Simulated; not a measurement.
# PbNiSe6, PBE +U: a self-consistent calculation at fixed positions

Program: an electronic-structure code (development build), plane waves with its own PAW datasets. The cell is a known structure type with other elements put in, then strained and with its atoms displaced. It was generated, and needn't be a real material.

## Input

Lengths are in Å, energies in eV and positions fractional. Keys for the starting density, mixing and convergence are left out.

```yaml
crystal:
  lattice:
    - [3.200234, 5.55318, 0.00908]
    - [-3.210229, 5.558951, 0.00049]
    - [0.011026, -3.699091, 5.725689]
  atoms:
    - { symbol: Pb, position: [0.528154, 0.491521, 0.514792] }
    - { symbol: Ni, position: [0.978333, 0.024793, 0.99164] }
    - { symbol: Se, position: [0.201678, 0.632389, 0.759441] }
    - { symbol: Se, position: [0.897024, 0.239921, 0.741351] }
    - { symbol: Se, position: [0.609827, 0.923797, 0.701172] }
    - { symbol: Se, position: [0.789464, 0.377944, 0.250452] }
    - { symbol: Se, position: [0.113319, 0.745047, 0.239249] }
    - { symbol: Se, position: [0.35419, 0.143222, 0.242758] }
kpoints:
  mp_grid: { grid: [4, 4, 3], shift: [0.5, 0.0, 0.5] }
magnetization:
  spin_polarized: true
  magnetic_field: -78.23
scf:
  occupations: { method: gaussian, width: 0.0873 }
hamiltonian:
  pseudopotentials: { kind: paw }
  xc: pbe
  hubbard:
    projectors: all-electron-ortho-atomic
    sites: [{ species: Ni, l: d, u_eff: 5.37 }]
basis:
  ecutwfc: 420
```

## Result

- Free energy: -50553.8443 eV per cell, -6319.2305 eV per atom (its zero depends on the PAW datasets)
- Energy extrapolated to zero smearing: -50553.8263 eV per cell
- Valence electrons: 128
- k-points at the start of the run: 24
- Spin: collinear
- Total spin moment of the cell: about -0.6 μB

Electrons near each atom are the smooth valence density's integral over a sphere (radii in Å: Pb 1.40, Ni 1.38, Se 1.40). The spheres may overlap, only waves up to 11 Å⁻¹ are summed, and the values aren't ionic charges. The spin moments are the program's own, from other spheres that don't overlap.

| Atom | Electrons | Spin moment, μB |
|---|---|---|
| Pb 1 | 12.33 | 0.00 |
| Ni 2 | 17.92 | 0.44 |
| Se 3 | 14.76 | -0.08 |
| Se 4 | 14.99 | -0.08 |
| Se 5 | 14.80 | -0.12 |
| Se 6 | 14.86 | -0.07 |
| Se 7 | 14.73 | -0.12 |
| Se 8 | 14.86 | -0.12 |

Eigenvalues of the Hubbard occupation matrices (spin up; spin down):

- Ni 2 3d: 0.81 0.87 0.98 0.98 0.98; 0.60 0.65 0.98 0.98 0.98

Long-wave Fourier components of the smooth valence density, as its integral over the cell times exp(-iG·r), in electrons:

| h k l | d, Å | Re | Im |
|---|---|---|---|
| 0 0 1 | 5.729 | 2.49 | 1.26 |
| 0 1 0 | 5.285 | 7.11 | -6.94 |
| 1 0 0 | 5.285 | 15.2 | 1.50 |
| 1 1 -1 | 5.284 | 14.9 | -1.02 |
| 0 1 -1 | 4.670 | 30.6 | -6.77 |
| 1 1 0 | 4.669 | 30.0 | 1.17 |
| 1 0 -1 | 4.654 | 38.7 | -4.00 |
| 1 0 1 | 3.402 | 16.3 | -4.12 |
| 0 1 1 | 3.397 | 11.6 | 2.36 |
| 1 1 -2 | 3.396 | 16.5 | -9.60 |
| 1 2 -1 | 3.210 | -7.94 | 1.59 |
| 1 -1 0 | 3.205 | -14.1 | 1.62 |
| 2 1 -1 | 3.205 | -6.59 | 2.43 |
| 1 1 1 | 2.925 | 4.98 | 3.97 |

This state isn't known to be the ground state.
